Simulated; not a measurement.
# Eu3MnO, r2SCAN0: a self-consistent calculation at fixed positions

Program: an electronic-structure code (development build), plane waves with its own PAW datasets. The cell is a known structure type with other elements put in, at an estimated volume. It was generated, and needn't be a real material.

## Input

Lengths are in Å, energies in eV and positions fractional. Keys for the starting density, mixing and convergence are left out.

```yaml
crystal:
  lattice:
    - [4.835177, 0.0, 0.0]
    - [0.0, 4.835177, 0.0]
    - [0.0, 0.0, 4.835177]
  atoms:
    - { symbol: Eu, position: [0.5, 0.0, 0.0], spin: 7.0 }
    - { symbol: Eu, position: [0.0, 0.5, 0.0], spin: 7.0 }
    - { symbol: Eu, position: [0.0, 0.0, 0.5], spin: 7.0 }
    - { symbol: Mn, position: [0.5, 0.5, 0.5], spin: 4.5 }
    - { symbol: O, position: [0.0, 0.0, 0.0] }
kpoints:
  mp_grid: { grid: [4, 4, 4], shift: [0, 0, 0] }
magnetization:
  spin_polarized: true
scf:
  occupations: { method: fermi_dirac, width: 0.079 }
hamiltonian:
  pseudopotentials: { kind: paw }
  xc: r2scan0
basis:
  ecutwfc: 500
```

## Result

- Free energy: -30806.8073 eV per cell, -6161.3615 eV per atom (its zero depends on the PAW datasets)
- Energy extrapolated to zero smearing: -30806.8003 eV per cell
- Valence electrons: 72
- k-points at the start of the run: 10
- Spin: collinear
- Total spin moment of the cell: about 28.0 μB

Electrons near each atom are the smooth valence density's integral over a sphere (radii in Å: Eu 1.40, Mn 1.40, O 0.95). The spheres may overlap, only waves up to 11 Å⁻¹ are summed, and the values aren't ionic charges. The spin moments are the program's own, from other spheres that don't overlap.

| Atom | Electrons | Spin moment, μB |
|---|---|---|
| Eu 1 | 15.00 | 6.82 |
| Eu 2 | 15.00 | 6.82 |
| Eu 3 | 15.00 | 6.82 |
| Mn 4 | 13.83 | 5.32 |
| O 5 | 5.79 | -0.08 |

Long-wave Fourier components of the smooth valence density, as its integral over the cell times exp(-iG·r), in electrons:

| h k l | d, Å | Re | Im |
|---|---|---|---|
| 0 0 1 | 4.835 | 5.95 | 0.00 |
| 0 1 0 | 4.835 | 5.95 | 0.00 |
| 1 0 0 | 4.835 | 5.95 | 0.00 |
| 0 1 1 | 3.419 | 5.06 | 0.00 |
| 0 1 -1 | 3.419 | 5.06 | 0.00 |
| 1 0 1 | 3.419 | 5.06 | 0.00 |
| 1 0 -1 | 3.419 | 5.06 | 0.00 |
| 1 1 0 | 3.419 | 5.06 | 0.00 |
| 1 -1 0 | 3.419 | 5.06 | 0.00 |
| 1 1 1 | 2.792 | -32.9 | 0.00 |
| 1 1 -1 | 2.792 | -32.9 | 0.00 |
| 1 -1 1 | 2.792 | -32.9 | 0.00 |
| 1 -1 -1 | 2.792 | -32.9 | 0.00 |
| 0 0 2 | 2.418 | 36.5 | 0.00 |

This state isn't known to be the ground state.
